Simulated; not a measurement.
# Se2GeBr6, r2SCAN: a self-consistent calculation at fixed positions

Program: an electronic-structure code (development build), plane waves with its own PAW datasets. The cell is a known structure type with other elements put in, then strained and with its atoms displaced. It was generated, and needn't be a real material.

## Input

Lengths are in Å, energies in eV and positions fractional. Keys for the starting density, mixing and convergence are left out.

```yaml
crystal:
  lattice:
    - [0.246125, 5.108369, 4.734939]
    - [4.985516, 0.02971, 4.951353]
    - [4.995817, 5.335084, 0.019409]
  atoms:
    - { symbol: Se, position: [0.256833, 0.245838, 0.257816] }
    - { symbol: Se, position: [0.746219, 0.752215, 0.733055] }
    - { symbol: Ge, position: [0.009629, 0.981677, 0.009583] }
    - { symbol: Br, position: [0.778616, 0.231927, 0.211546] }
    - { symbol: Br, position: [0.247743, 0.770781, 0.205873] }
    - { symbol: Br, position: [0.253571, 0.739375, 0.762603] }
    - { symbol: Br, position: [0.740118, 0.211242, 0.812095] }
    - { symbol: Br, position: [0.237353, 0.233553, 0.755072] }
    - { symbol: Br, position: [0.757936, 0.811474, 0.188449] }
kpoints:
  mp_grid: { grid: [4, 3, 3], shift: [0.0, 0.5, 0.5] }
magnetization:
  spin_polarized: false
scf:
  occupations: { method: fermi_dirac }
  lower_state_search: "off"
hamiltonian:
  pseudopotentials: { kind: paw }
  xc: r2scan
basis:
  ecutwfc: 500
```

## Result

- Free energy: -32011.2916 eV per cell, -3556.8102 eV per atom (its zero depends on the PAW datasets)
- Energy extrapolated to zero smearing: -32011.1046 eV per cell
- Valence electrons: 88
- k-points at the start of the run: 19
- Spin: not polarised

Electrons near each atom are the smooth valence density's integral over a sphere (radii in Å: Se 1.40, Ge 1.40, Br 1.40). The spheres may overlap, only waves up to 11 Å⁻¹ are summed, and the values aren't ionic charges.

| Atom | Electrons |
|---|---|
| Se 1 | 14.46 |
| Se 2 | 14.44 |
| Ge 3 | 14.00 |
| Br 4 | 6.21 |
| Br 5 | 6.12 |
| Br 6 | 6.07 |
| Br 7 | 6.05 |
| Br 8 | 6.08 |
| Br 9 | 6.40 |

Long-wave Fourier components of the smooth valence density, as its integral over the cell times exp(-iG·r), in electrons:

| h k l | d, Å | Re | Im |
|---|---|---|---|
| 1 1 1 | 5.843 | 18.5 | 0.18 |
| 0 1 0 | 5.800 | 17.7 | 1.14 |
| 0 0 1 | 5.794 | 17.6 | -0.41 |
| 1 0 0 | 5.463 | 12.4 | -0.81 |
| 1 0 1 | 5.198 | -4.97 | -0.08 |
| 0 1 1 | 4.858 | -5.29 | -1.61 |
| 1 1 0 | 4.826 | -5.22 | 2.72 |
| 1 1 2 | 3.646 | 27.3 | 1.23 |
| 0 1 -1 | 3.612 | 28.5 | 2.76 |
| 1 2 1 | 3.513 | 26.8 | 2.00 |
| 2 1 1 | 3.466 | 26.4 | -1.52 |
| 1 -1 0 | 3.460 | 26.3 | 0.36 |
| 1 0 -1 | 3.341 | 26.4 | 1.99 |
| 1 0 2 | 3.161 | 13.6 | -0.39 |

This state isn't known to be the ground state.
